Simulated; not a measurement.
# Pt3GaNd, r2SCAN: a self-consistent calculation at fixed positions

Program: an electronic-structure code (development build), plane waves with its own PAW datasets. The cell is a known structure type with other elements put in, then strained and with its atoms displaced. It was generated, and needn't be a real material.

## Input

Lengths are in Å, energies in eV and positions fractional. Keys for the starting density, mixing and convergence are left out.

```yaml
crystal:
  lattice:
    - [4.189841, 0.001586, -0.000395]
    - [0.001586, 4.182018, 0.000386]
    - [-0.0005, 0.000489, 5.30305]
  atoms:
    - { symbol: Pt, position: [0.476693, 0.466862, 0.086297] }
    - { symbol: Ga, position: [0.494067, 0.511476, 0.694275] }
    - { symbol: Pt, position: [0.05629, 0.47379, 0.463607] }
    - { symbol: Pt, position: [0.520826, 0.943778, 0.521539] }
    - { symbol: Nd, position: [0.999801, 0.972353, 0.012533], spin: 3.0 }
kpoints:
  mp_grid: { grid: [4, 4, 4], shift: [0.5, 0.0, 0.5] }
magnetization:
  spin_polarized: true
scf:
  occupations: { method: fermi_dirac, width: 0.0658 }
hamiltonian:
  pseudopotentials: { kind: paw }
  xc: r2scan
basis:
  ecutwfc: 500
```

## Result

- Free energy: -48747.7452 eV per cell, -9749.5490 eV per atom (its zero depends on the PAW datasets)
- Energy extrapolated to zero smearing: -48747.7351 eV per cell
- Valence electrons: 81
- k-points at the start of the run: 32
- Spin: collinear
- Total spin moment of the cell: about 3.1 μB

Electrons near each atom are the smooth valence density's integral over a sphere (radii in Å: Pt 1.40, Ga 1.40, Nd 1.40). The spheres may overlap, only waves up to 11 Å⁻¹ are summed, and the values aren't ionic charges. The spin moments are the program's own, from other spheres that don't overlap.

| Atom | Electrons | Spin moment, μB |
|---|---|---|
| Pt 1 | 17.39 | -0.03 |
| Ga 2 | 14.05 | 0.00 |
| Pt 3 | 17.17 | -0.03 |
| Pt 4 | 17.33 | -0.02 |
| Nd 5 | 11.47 | 3.10 |

Long-wave Fourier components of the smooth valence density, as its integral over the cell times exp(-iG·r), in electrons:

| h k l | d, Å | Re | Im |
|---|---|---|---|
| 0 0 1 | 5.303 | -10.2 | 0.65 |
| 1 0 0 | 4.190 | -15.9 | -5.40 |
| 0 1 0 | 4.182 | -15.7 | 2.02 |
| 1 0 -1 | 3.288 | 2.91 | 8.83 |
| 1 0 1 | 3.287 | -0.51 | -6.59 |
| 0 1 1 | 3.284 | -2.02 | -2.76 |
| 0 1 -1 | 3.284 | 3.55 | -3.83 |
| 1 1 0 | 2.961 | 4.37 | 4.19 |
| 1 -1 0 | 2.959 | 7.21 | 9.65 |
| 0 0 2 | 2.651 | 21.4 | -13.2 |
| 1 1 -1 | 2.585 | 25.1 | 0.38 |
| 1 1 1 | 2.585 | 30.4 | 7.92 |
| 1 -1 -1 | 2.584 | 27.1 | -13.9 |
| 1 -1 1 | 2.583 | 25.6 | -7.23 |

This state isn't known to be the ground state. An open f shell has many self-consistent states, and a run often ends in a higher one.
